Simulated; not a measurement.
# Ge2Ce2Cu2, PBE: a self-consistent calculation at fixed positions

Program: an electronic-structure code (development build), plane waves with its own PAW datasets. The cell matches entry 7221499 of the Crystallography Open Database, at 0.990 times its volume per atom.

## Input

Lengths are in Å, energies in eV and positions fractional. Keys for the starting density, mixing and convergence are left out.

```yaml
crystal:
  lattice:
    - [2.138562, 3.704096, 0.0]
    - [-2.138562, 3.704096, 0.0]
    - [0.0, 0.0, 7.863603]
  atoms:
    - { symbol: Ge, position: [0.3333, 0.3334, 0.25] }
    - { symbol: Ge, position: [0.6666, 0.6667, 0.75] }
    - { symbol: Ce, position: [0.0, 0.0, 0.0] }
    - { symbol: Ce, position: [0.0, 0.0, 0.5] }
    - { symbol: Cu, position: [0.3333, 0.3334, 0.75] }
    - { symbol: Cu, position: [0.6666, 0.6667, 0.25] }
kpoints:
  mp_grid: { grid: [5, 5, 3], shift: [0.0, 0.0, 0.5] }
magnetization:
  spin_polarized: false
scf:
  occupations: { method: fermi_dirac }
  lower_state_search: "off"
hamiltonian:
  pseudopotentials: { kind: paw }
  xc: pbe
basis:
  ecutwfc: 420
```

## Result

- Free energy: -34995.1487 eV per cell, -5832.5248 eV per atom (its zero depends on the PAW datasets)
- Energy extrapolated to zero smearing: -34994.9083 eV per cell
- Valence electrons: 90
- k-points at the start of the run: 18
- Spin: not polarised

Electrons near each atom are the smooth valence density's integral over a sphere (radii in Å: Ge 1.40, Ce 1.40, Cu 1.40). The spheres may overlap, only waves up to 11 Å⁻¹ are summed, and the values aren't ionic charges.

| Atom | Electrons |
|---|---|
| Ge 1 | 13.11 |
| Ge 2 | 13.11 |
| Ce 3 | 9.37 |
| Ce 4 | 9.37 |
| Cu 5 | 18.63 |
| Cu 6 | 18.63 |

Long-wave Fourier components of the smooth valence density, as its integral over the cell times exp(-iG·r), in electrons:

| h k l | d, Å | Re | Im |
|---|---|---|---|
| 0 0 2 | 3.932 | -41.2 | 0.00 |
| 0 1 0 | 3.704 | -14.4 | 0.01 |
| 1 0 0 | 3.704 | -14.4 | -0.01 |
| 1 1 0 | 3.704 | -14.3 | 0.00 |
| 1 0 1 | 3.351 | 8.53 | 0.00 |
| 1 0 -1 | 3.351 | -8.53 | 0.00 |
| 0 1 1 | 3.351 | 8.53 | 0.00 |
| 0 1 -1 | 3.351 | -8.53 | 0.00 |
| 1 1 1 | 3.351 | -8.53 | 0.00 |
| 1 1 -1 | 3.351 | 8.53 | 0.00 |
| 1 0 2 | 2.696 | 30.3 | 0.01 |
| 1 0 -2 | 2.696 | 30.3 | 0.01 |
| 0 1 2 | 2.696 | 30.3 | -0.01 |
| 0 1 -2 | 2.696 | 30.3 | -0.01 |

This state isn't known to be the ground state.
